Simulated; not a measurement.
# Co4Dy2, PBE +U: a self-consistent calculation at fixed positions

Program: an electronic-structure code (development build), plane waves with its own PAW datasets. The cell matches entry 1524188 of the Crystallography Open Database, at 1.048 times its volume per atom.

## Input

Lengths are in Å, energies in eV and positions fractional. Keys for the starting density, mixing and convergence are left out.

```yaml
crystal:
  lattice:
    - [0.0, 3.65468435, 3.65468435]
    - [3.65468435, 0.0, 3.65468435]
    - [3.65468435, 3.65468435, 0.0]
  atoms:
    - { symbol: Co, position: [0.625, 0.625, 0.625] }
    - { symbol: Co, position: [0.125, 0.625, 0.625] }
    - { symbol: Co, position: [0.625, 0.625, 0.125] }
    - { symbol: Co, position: [0.625, 0.125, 0.625] }
    - { symbol: Dy, position: [0.0, 0.0, 0.0] }
    - { symbol: Dy, position: [0.25, 0.25, 0.25] }
kpoints:
  mp_grid: { grid: [4, 4, 4], shift: [0.0, 0.0, 0.0] }
magnetization:
  spin_polarized: true
scf:
  occupations: { method: fermi_dirac, width: 0.0361 }
hamiltonian:
  pseudopotentials: { kind: paw }
  xc: pbe
  hubbard:
    projectors: atomic
    sites:
      - { species: Co, l: d, u_eff: 2.96 }
      - { species: Dy, l: f, u_eff: 7.01 }
basis:
  ecutwfc: 420
```

## Result

- Free energy: -41708.0492 eV per cell, -6951.3415 eV per atom (its zero depends on the PAW datasets)
- Energy extrapolated to zero smearing: -41708.0421 eV per cell
- Valence electrons: 108
- k-points at the start of the run: 36 (the crystal's symmetry wasn't imposed)
- Spin: collinear
- Total spin moment of the cell: about -6.3 μB

Electrons near each atom are the smooth valence density's integral over a sphere (radii in Å: Co 1.39, Dy 1.40). The spheres may overlap, only waves up to 11 Å⁻¹ are summed, and the values aren't ionic charges. The spin moments are the program's own, from other spheres that don't overlap.

| Atom | Electrons | Spin moment, μB |
|---|---|---|
| Co 1 | 16.67 | 1.40 |
| Co 2 | 16.66 | 1.42 |
| Co 3 | 16.67 | 1.40 |
| Co 4 | 16.67 | 1.40 |
| Dy 5 | 17.89 | -5.38 |
| Dy 6 | 17.89 | -5.38 |

Long-wave Fourier components of the smooth valence density, as its integral over the cell times exp(-iG·r), in electrons:

| h k l | d, Å | Re | Im |
|---|---|---|---|
| 0 0 1 | 4.220 | -5.22 | 5.22 |
| 0 1 0 | 4.220 | -5.22 | 5.22 |
| 1 0 0 | 4.220 | -5.22 | 5.22 |
| 1 1 1 | 4.220 | -5.22 | -5.22 |
| 1 1 2 | 2.584 | 22.1 | 0.00 |
| 1 2 1 | 2.584 | 22.1 | 0.00 |
| 1 -1 0 | 2.584 | 22.1 | 0.00 |
| 2 1 1 | 2.584 | 22.1 | 0.00 |
| 0 1 -1 | 2.584 | 22.1 | 0.00 |
| 1 0 -1 | 2.584 | 22.1 | 0.00 |
| 0 1 2 | 2.204 | 24.1 | 24.1 |
| 0 2 1 | 2.204 | 24.1 | 24.1 |
| 1 0 2 | 2.204 | 24.1 | 24.1 |
| 1 1 -1 | 2.204 | 24.1 | -24.1 |

A later search on this cell and these settings reached a state 19 meV per atom lower, so the state above isn't the ground state. An open f shell has many self-consistent states, and a run often ends in a higher one.
